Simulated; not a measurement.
# Cs2NaVCl6, PBE: a self-consistent calculation at fixed positions

Program: an electronic-structure code (development build), plane waves with its own PAW datasets. The cell is strained, with displaced atoms. It was generated, and needn't be a real material. It carries a charge of +1 e.

## Input

Lengths are in Å, energies in eV and positions fractional. Keys for the starting density, mixing and convergence are left out.

```yaml
crystal:
  lattice:
    - [0.006045, 5.101567, 5.086573]
    - [5.119983, -0.011004, 5.103622]
    - [5.057063, 5.055697, 0.051916]
  atoms:
    - { symbol: Cs, position: [0.233448, 0.268187, 0.262185] }
    - { symbol: Cs, position: [0.758952, 0.753504, 0.743705] }
    - { symbol: Na, position: [0.479802, 0.494704, 0.510524] }
    - { symbol: V, position: [0.011495, 0.019269, 0.990611] }
    - { symbol: Cl, position: [0.23897, 0.76425, 0.766061] }
    - { symbol: Cl, position: [0.778785, 0.215532, 0.773335] }
    - { symbol: Cl, position: [0.752677, 0.240598, 0.229339] }
    - { symbol: Cl, position: [0.228932, 0.783212, 0.214843] }
    - { symbol: Cl, position: [0.772169, 0.765718, 0.242964] }
    - { symbol: Cl, position: [0.218616, 0.245819, 0.772436] }
kpoints:
  mp_grid: { grid: [3, 3, 3], shift: [0.5, 0.0, 0.5] }
magnetization:
  spin_polarized: false
scf:
  occupations: { method: gaussian, width: 0.0431 }
hamiltonian:
  pseudopotentials: { kind: paw }
  xc: pbe
total_charge: 1
basis:
  ecutwfc: 420
```

## Result

- Free energy: -22238.3323 eV per cell, -2223.8332 eV per atom (its zero depends on the PAW datasets)
- Energy extrapolated to zero smearing: -22238.3207 eV per cell
- Valence electrons: 81
- k-points at the start of the run: 14
- Spin: not polarised

Electrons near each atom are the smooth valence density's integral over a sphere (radii in Å: Cs 1.40, Na 1.40, V 1.40, Cl 1.28). The spheres may overlap, only waves up to 11 Å⁻¹ are summed, and the values aren't ionic charges.

| Atom | Electrons |
|---|---|
| Cs 1 | 6.67 |
| Cs 2 | 6.67 |
| Na 3 | 8.27 |
| V 4 | 12.26 |
| Cl 5 | 6.19 |
| Cl 6 | 6.21 |
| Cl 7 | 6.21 |
| Cl 8 | 6.23 |
| Cl 9 | 6.18 |
| Cl 10 | 6.26 |

Long-wave Fourier components of the smooth valence density, as the integral over the cell of the density times exp(-iG·r), in electrons:

| h k l | d, Å | Re | Im |
|---|---|---|---|
| 0 1 0 | 5.900 | 6.59 | -1.48 |
| 1 1 1 | 5.883 | 8.25 | -2.12 |
| 1 0 0 | 5.874 | 8.54 | -1.67 |
| 0 0 1 | 5.803 | 6.95 | 1.18 |
| 0 1 1 | 5.085 | 17.8 | -0.38 |
| 1 0 1 | 5.084 | 18.3 | 0.36 |
| 1 1 0 | 5.069 | 17.6 | -0.33 |
| 1 -1 0 | 3.616 | 16.1 | 2.30 |
| 1 2 1 | 3.615 | 15.6 | -1.63 |
| 2 1 1 | 3.602 | 16.0 | 0.08 |
| 0 1 -1 | 3.577 | 16.2 | -1.43 |
| 1 1 2 | 3.575 | 16.2 | -2.83 |
| 1 0 -1 | 3.566 | 15.6 | -0.77 |
| 0 2 1 | 3.084 | 2.48 | -1.60 |

This state isn't known to be the ground state.
